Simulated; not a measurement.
# As2Cu2Rb2, r2SCAN: a self-consistent calculation at fixed positions

Program: an electronic-structure code (development build), plane waves with its own PAW datasets. The cell is a known structure type with other elements put in, at an estimated volume. It was generated, and needn't be a real material.

## Input

Lengths are in Å, energies in eV and positions fractional. Keys for the starting density, mixing and convergence are left out.

```yaml
crystal:
  lattice:
    - [4.902835, 0.0, 0.0]
    - [0.0, 4.902835, 0.0]
    - [0.0, 0.0, 7.914243]
  atoms:
    - { symbol: As, position: [0.25, 0.25, 0.21441] }
    - { symbol: As, position: [0.75, 0.75, 0.78559] }
    - { symbol: Cu, position: [0.75, 0.25, 0.0] }
    - { symbol: Cu, position: [0.25, 0.75, 0.0] }
    - { symbol: Rb, position: [0.25, 0.25, 0.63048] }
    - { symbol: Rb, position: [0.75, 0.75, 0.36952] }
kpoints:
  mp_grid: { grid: [4, 4, 3], shift: [0.5, 0.5, 0.5] }
magnetization:
  spin_polarized: false
scf:
  occupations: { method: fermi_dirac }
  lower_state_search: "off"
hamiltonian:
  pseudopotentials: { kind: paw }
  xc: r2scan
basis:
  ecutwfc: 500
```

## Result

- Free energy: -29546.2608 eV per cell, -4924.3768 eV per atom (its zero depends on the PAW datasets)
- Energy extrapolated to zero smearing: -29546.1520 eV per cell
- Valence electrons: 86
- k-points at the start of the run: 6
- Spin: not polarised

Electrons near each atom are the smooth valence density's integral over a sphere (radii in Å: As 1.40, Cu 1.40, Rb 1.40). The spheres may overlap, only waves up to 11 Å⁻¹ are summed, and the values aren't ionic charges.

| Atom | Electrons |
|---|---|
| As 1 | 13.77 |
| As 2 | 13.77 |
| Cu 3 | 17.92 |
| Cu 4 | 17.92 |
| Rb 5 | 7.49 |
| Rb 6 | 7.49 |

Long-wave Fourier components of the smooth valence density, as its integral over the cell times exp(-iG·r), in electrons:

| h k l | d, Å | Re | Im |
|---|---|---|---|
| 0 0 1 | 7.914 | 32.1 | 0.00 |
| 0 1 1 | 4.168 | -15.1 | 0.00 |
| 0 1 -1 | 4.168 | 15.1 | 0.00 |
| 1 0 1 | 4.168 | -15.1 | 0.00 |
| 1 0 -1 | 4.168 | 15.1 | 0.00 |
| 0 0 2 | 3.957 | 10.1 | 0.00 |
| 1 1 0 | 3.467 | -0.98 | 0.00 |
| 1 -1 0 | 3.467 | 0.98 | 0.00 |
| 1 1 1 | 3.175 | 31.4 | 0.00 |
| 1 1 -1 | 3.175 | 31.4 | 0.00 |
| 1 -1 1 | 3.175 | -31.4 | 0.00 |
| 1 -1 -1 | 3.175 | -31.4 | 0.00 |
| 0 1 2 | 3.079 | -17.3 | 0.00 |
| 0 1 -2 | 3.079 | 17.3 | 0.00 |

This state isn't known to be the ground state.
